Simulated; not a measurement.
# Nb3W3Ge3, r2SCAN: a self-consistent calculation at fixed positions

Program: an electronic-structure code (development build), plane waves with its own PAW datasets. The cell is a known structure type with other elements put in, at an estimated volume. It was generated, and needn't be a real material.

## Input

Lengths are in Å, energies in eV and positions fractional. Keys for the starting density, mixing and convergence are left out.

```yaml
crystal:
  lattice:
    - [6.58368, 0.0, 0.0]
    - [-3.29184, 5.701638, 0.0]
    - [0.0, 0.0, 3.655251]
  atoms:
    - { symbol: Nb, position: [0.582, 0.0, 0.5] }
    - { symbol: Nb, position: [0.418, 0.418, 0.5] }
    - { symbol: Nb, position: [0.0, 0.582, 0.5] }
    - { symbol: W, position: [0.252, 0.0, 0.0] }
    - { symbol: W, position: [0.748, 0.748, 0.0] }
    - { symbol: W, position: [0.0, 0.252, 0.0] }
    - { symbol: Ge, position: [0.3333, 0.6667, 0.0] }
    - { symbol: Ge, position: [0.6667, 0.3333, 0.0] }
    - { symbol: Ge, position: [0.0, 0.0, 0.5] }
kpoints:
  mp_grid: { grid: [3, 3, 5], shift: [0.0, 0.0, 0.5] }
magnetization:
  spin_polarized: false
scf:
  occupations: { method: gaussian, width: 0.0218 }
  lower_state_search: "off"
hamiltonian:
  pseudopotentials: { kind: paw }
  xc: r2scan
basis:
  ecutwfc: 500
```

## Result

- Free energy: -57791.8625 eV per cell, -6421.3181 eV per atom (its zero depends on the PAW datasets)
- Energy extrapolated to zero smearing: -57791.8611 eV per cell
- Valence electrons: 123
- k-points at the start of the run: 12
- Spin: not polarised

Electrons near each atom are the smooth valence density's integral over a sphere (radii in Å: Nb 1.40, W 1.40, Ge 1.40). The spheres may overlap, only waves up to 11 Å⁻¹ are summed, and the values aren't ionic charges.

| Atom | Electrons |
|---|---|
| Nb 1 | 11.45 |
| Nb 2 | 11.45 |
| Nb 3 | 11.45 |
| W 4 | 12.83 |
| W 5 | 12.83 |
| W 6 | 12.83 |
| Ge 7 | 13.83 |
| Ge 8 | 13.83 |
| Ge 9 | 14.16 |

Long-wave Fourier components of the smooth valence density, as its integral over the cell times exp(-iG·r), in electrons:

| h k l | d, Å | Re | Im |
|---|---|---|---|
| 0 1 0 | 5.702 | 3.40 | 0.00 |
| 1 0 0 | 5.702 | 3.40 | 0.00 |
| 1 -1 0 | 5.702 | 3.38 | 0.00 |
| 0 0 1 | 3.655 | 13.1 | 0.00 |
| 1 1 0 | 3.292 | 13.1 | -2.79 |
| 1 -2 0 | 3.292 | 13.1 | -2.79 |
| 2 -1 0 | 3.292 | 13.1 | 2.79 |
| 0 1 1 | 3.077 | -7.10 | 0.00 |
| 0 1 -1 | 3.077 | -7.10 | 0.00 |
| 1 0 1 | 3.077 | -7.10 | 0.00 |
| 1 0 -1 | 3.077 | -7.10 | 0.00 |
| 1 -1 1 | 3.077 | -7.11 | 0.00 |
| 1 -1 -1 | 3.077 | -7.11 | 0.00 |
| 0 2 0 | 2.851 | 6.02 | 0.00 |

This state isn't known to be the ground state.
